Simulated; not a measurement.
# TiO3La, PBE +U: a self-consistent calculation at fixed positions

Program: an electronic-structure code (development build), plane waves with its own PAW datasets. The cell is a known structure type with other elements put in, at an estimated volume. It was generated, and needn't be a real material.

## Input

Lengths are in Å, energies in eV and positions fractional. Keys for the starting density, mixing and convergence are left out.

```yaml
crystal:
  lattice:
    - [4.01830151, 0.0, 0.0]
    - [0.0, 4.01830151, 0.0]
    - [0.0, 0.0, 4.01830151]
  atoms:
    - { symbol: Ti, position: [0.0, 0.0, 0.0], spin: 1.0 }
    - { symbol: O, position: [0.5, 0.0, 0.0] }
    - { symbol: O, position: [0.0, 0.5, 0.0] }
    - { symbol: O, position: [0.0, 0.0, 0.5] }
    - { symbol: La, position: [0.5, 0.5, 0.5] }
kpoints:
  mp_grid: { grid: [5, 5, 5], shift: [0.5, 0.5, 0.5] }
magnetization:
  spin_polarized: true
scf:
  occupations: { method: fermi_dirac, width: 0.0905 }
hamiltonian:
  pseudopotentials: { kind: paw }
  xc: pbe
  hubbard:
    projectors: all-electron-ortho-atomic
    sites: [{ species: Ti, l: d, u_eff: 3.79 }]
basis:
  ecutwfc: 420
```

## Result

- Free energy: -10457.2777 eV per cell, -2091.4555 eV per atom (its zero depends on the PAW datasets)
- Energy extrapolated to zero smearing: -10457.2654 eV per cell
- Valence electrons: 41
- k-points at the start of the run: 63 (the crystal's symmetry wasn't imposed)
- Spin: collinear
- Total spin moment of the cell: about 1.0 μB

Electrons near each atom are the smooth valence density's integral over a sphere (radii in Å: Ti 1.40, O 0.95, La 1.40). The spheres may overlap, only waves up to 11 Å⁻¹ are summed, and the values aren't ionic charges. The spin moments are the program's own, from other spheres that don't overlap.

| Atom | Electrons | Spin moment, μB |
|---|---|---|
| Ti 1 | 11.73 | 0.64 |
| O 2 | 5.72 | 0.00 |
| O 3 | 5.72 | 0.00 |
| O 4 | 5.72 | 0.00 |
| La 5 | 8.07 | 0.06 |

Eigenvalues of the Hubbard occupation matrices (spin up; spin down):

- Ti 1 3d: 0.12 0.12 0.23 0.23 0.91; 0.09 0.10 0.10 0.22 0.22

Long-wave Fourier components of the smooth valence density, as the integral over the cell of the density times exp(-iG·r), in electrons:

| h k l | d, Å | Re | Im |
|---|---|---|---|
| 0 0 1 | 4.018 | 8.03 | 0.00 |
| 0 1 0 | 4.018 | 8.03 | 0.00 |
| 1 0 0 | 4.018 | 8.03 | 0.00 |
| 0 1 1 | 2.841 | 6.11 | 0.00 |
| 0 1 -1 | 2.841 | 6.25 | 0.00 |
| 1 0 1 | 2.841 | 6.11 | 0.00 |
| 1 0 -1 | 2.841 | 6.25 | 0.00 |
| 1 1 0 | 2.841 | 6.11 | 0.00 |
| 1 -1 0 | 2.841 | 6.25 | 0.00 |
| 1 1 1 | 2.320 | -7.67 | 0.00 |
| 1 1 -1 | 2.320 | -7.53 | 0.00 |
| 1 -1 1 | 2.320 | -7.53 | 0.00 |
| 1 -1 -1 | 2.320 | -7.53 | 0.00 |
| 0 0 2 | 2.009 | 15.5 | 0.00 |

This state isn't known to be the ground state.
